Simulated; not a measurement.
# Sr3V2O8, LDA: a self-consistent calculation at fixed positions

Program: an electronic-structure code (development build), plane waves with its own PAW datasets. The cell is strained, with displaced atoms. It was generated, and needn't be a real material.

## Input

Lengths are in Å, energies in eV and positions fractional. Keys for the starting density, mixing and convergence are left out.

```yaml
crystal:
  lattice:
    - [2.85121836, 1.69514203, 6.95143766]
    - [-2.60971581, 1.68966853, 6.85144974]
    - [0.11601108, -3.20955121, 6.85899473]
  atoms:
    - { symbol: Sr, position: [0.00011835, 0.99766405, 0.99937438] }
    - { symbol: Sr, position: [0.79294549, 0.80055511, 0.79924402] }
    - { symbol: Sr, position: [0.20032899, 0.20567913, 0.20256778] }
    - { symbol: V, position: [0.59512926, 0.59243396, 0.59632593] }
    - { symbol: V, position: [0.40750716, 0.4056444, 0.4025555] }
    - { symbol: O, position: [0.67484747, 0.67045114, 0.67940879] }
    - { symbol: O, position: [0.32907824, 0.3216245, 0.32573812] }
    - { symbol: O, position: [0.72280072, 0.24604661, 0.72809646] }
    - { symbol: O, position: [0.72920542, 0.72220544, 0.24656892] }
    - { symbol: O, position: [0.24604495, 0.72506856, 0.7294937] }
    - { symbol: O, position: [0.26703057, 0.76114615, 0.27153811] }
    - { symbol: O, position: [0.75301013, 0.27256186, 0.27439099] }
    - { symbol: O, position: [0.27347103, 0.27523966, 0.75144656] }
kpoints:
  mp_grid: { grid: [4, 4, 4], shift: [0.5, 0.5, 0.0] }
magnetization:
  spin_polarized: false
scf:
  occupations: { method: fermi_dirac }
hamiltonian:
  pseudopotentials: { kind: paw }
  xc: lda
basis:
  ecutwfc: 420
```

## Result

- Free energy: -20513.0809 eV per cell, -1577.9293 eV per atom (its zero depends on the PAW datasets)
- Energy extrapolated to zero smearing: -20513.0809 eV per cell
- Valence electrons: 104
- k-points at the start of the run: 32
- Spin: not polarised

Electrons near each atom are the smooth valence density's integral over a sphere (radii in Å: Sr 1.40, V 1.40, O 0.95). The spheres may overlap, only waves up to 11 Å⁻¹ are summed, and the values aren't ionic charges.

| Atom | Electrons |
|---|---|
| Sr 1 | 7.98 |
| Sr 2 | 8.01 |
| Sr 3 | 8.01 |
| V 4 | 15.86 |
| V 5 | 15.83 |
| O 6 | 5.71 |
| O 7 | 5.72 |
| O 8 | 5.79 |
| O 9 | 5.73 |
| O 10 | 5.74 |
| O 11 | 5.75 |
| O 12 | 5.75 |
| O 13 | 5.73 |

Long-wave Fourier components of the smooth valence density, as its integral over the cell times exp(-iG·r), in electrons:

| h k l | d, Å | Re | Im |
|---|---|---|---|
| 1 1 1 | 6.883 | 0.92 | 0.10 |
| 0 0 1 | 4.751 | -13.7 | 0.03 |
| 1 0 0 | 4.690 | -14.3 | 0.23 |
| 0 1 0 | 4.621 | -14.2 | -0.22 |
| 1 1 0 | 4.457 | 8.16 | 0.19 |
| 1 0 1 | 4.365 | 7.65 | -0.46 |
| 0 1 1 | 4.268 | 7.55 | 0.37 |
| 2 1 1 | 3.575 | -15.0 | -0.03 |
| 1 1 2 | 3.525 | -15.1 | 0.22 |
| 1 2 1 | 3.463 | -14.9 | -0.37 |
| 2 2 2 | 3.442 | -22.8 | -0.16 |
| 2 2 1 | 3.185 | 21.7 | -0.04 |
| 2 1 2 | 3.157 | 21.6 | 0.64 |
| 1 2 2 | 3.064 | 20.4 | -0.05 |

This state isn't known to be the ground state.
